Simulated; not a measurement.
# S4La2Cu2, PBE0: a self-consistent calculation at fixed positions

Program: an electronic-structure code (development build), plane waves with its own PAW datasets. The cell is a known structure type with other elements put in, then strained and with its atoms displaced. It was generated, and needn't be a real material.

## Input

Lengths are in Å, energies in eV and positions fractional. Keys for the starting density, mixing and convergence are left out.

```yaml
crystal:
  lattice:
    - [4.402345, 0.102481, 0.111447]
    - [0.102481, 4.196427, 0.027379]
    - [0.237533, 0.058355, 8.984232]
  atoms:
    - { symbol: S, position: [0.252687, 0.761848, 0.995315] }
    - { symbol: S, position: [0.766988, 0.239861, 0.993523] }
    - { symbol: S, position: [0.248346, 0.232589, 0.663634] }
    - { symbol: S, position: [0.786748, 0.742822, 0.334531] }
    - { symbol: La, position: [0.249253, 0.252717, 0.148685] }
    - { symbol: La, position: [0.752748, 0.750959, 0.841074] }
    - { symbol: Cu, position: [0.281626, 0.748734, 0.505987] }
    - { symbol: Cu, position: [0.740734, 0.233706, 0.496162] }
kpoints:
  mp_grid: { grid: [3, 3, 1], shift: [0, 0, 0] }
magnetization:
  spin_polarized: false
scf:
  occupations: { method: fermi_dirac }
hamiltonian:
  pseudopotentials: { kind: paw }
  xc: pbe0
basis:
  ecutwfc: 420
```

## Result

The hybrid ran on the mesh above. Its free energy and density were then corrected to a 4×4×2 mesh, by adding the change that a PBE run showed between the two meshes.

- Free energy: -29375.3434 eV per cell, -3671.9179 eV per atom (its zero depends on the PAW datasets)
- Valence electrons: 84
- k-points at the start of the run: 5
- Spin: not polarised

Electrons near each atom are the smooth valence density's integral over a sphere (radii in Å: S 1.32, La 1.40, Cu 1.40). The spheres may overlap, only waves up to 11 Å⁻¹ are summed, and the values aren't ionic charges.

| Atom | Electrons |
|---|---|
| S 1 | 5.85 |
| S 2 | 5.84 |
| S 3 | 5.28 |
| S 4 | 5.26 |
| La 5 | 8.41 |
| La 6 | 8.43 |
| Cu 7 | 18.27 |
| Cu 8 | 18.27 |

Long-wave Fourier components of the smooth valence density, as its integral over the cell times exp(-iG·r), in electrons:

| h k l | d, Å | Re | Im |
|---|---|---|---|
| 0 0 1 | 8.975 | -20.4 | 0.95 |
| 0 0 2 | 4.487 | 33.3 | -0.18 |
| 1 0 0 | 4.394 | -2.73 | 0.17 |
| 0 1 0 | 4.193 | 2.30 | 0.12 |
| 1 0 1 | 4.029 | 1.88 | -1.32 |
| 1 0 -1 | 3.869 | 6.06 | 0.22 |
| 0 1 1 | 3.815 | -4.95 | 0.23 |
| 0 1 -1 | 3.782 | 2.59 | -0.92 |
| 1 0 2 | 3.223 | -19.6 | 0.53 |
| 1 1 0 | 3.107 | 21.0 | -0.50 |
| 0 1 2 | 3.081 | -9.07 | -0.70 |
| 1 0 -2 | 3.062 | 10.5 | -1.02 |
| 0 1 -2 | 3.047 | 12.2 | -0.34 |
| 0 0 3 | 2.992 | -26.3 | 0.50 |

This state isn't known to be the ground state.
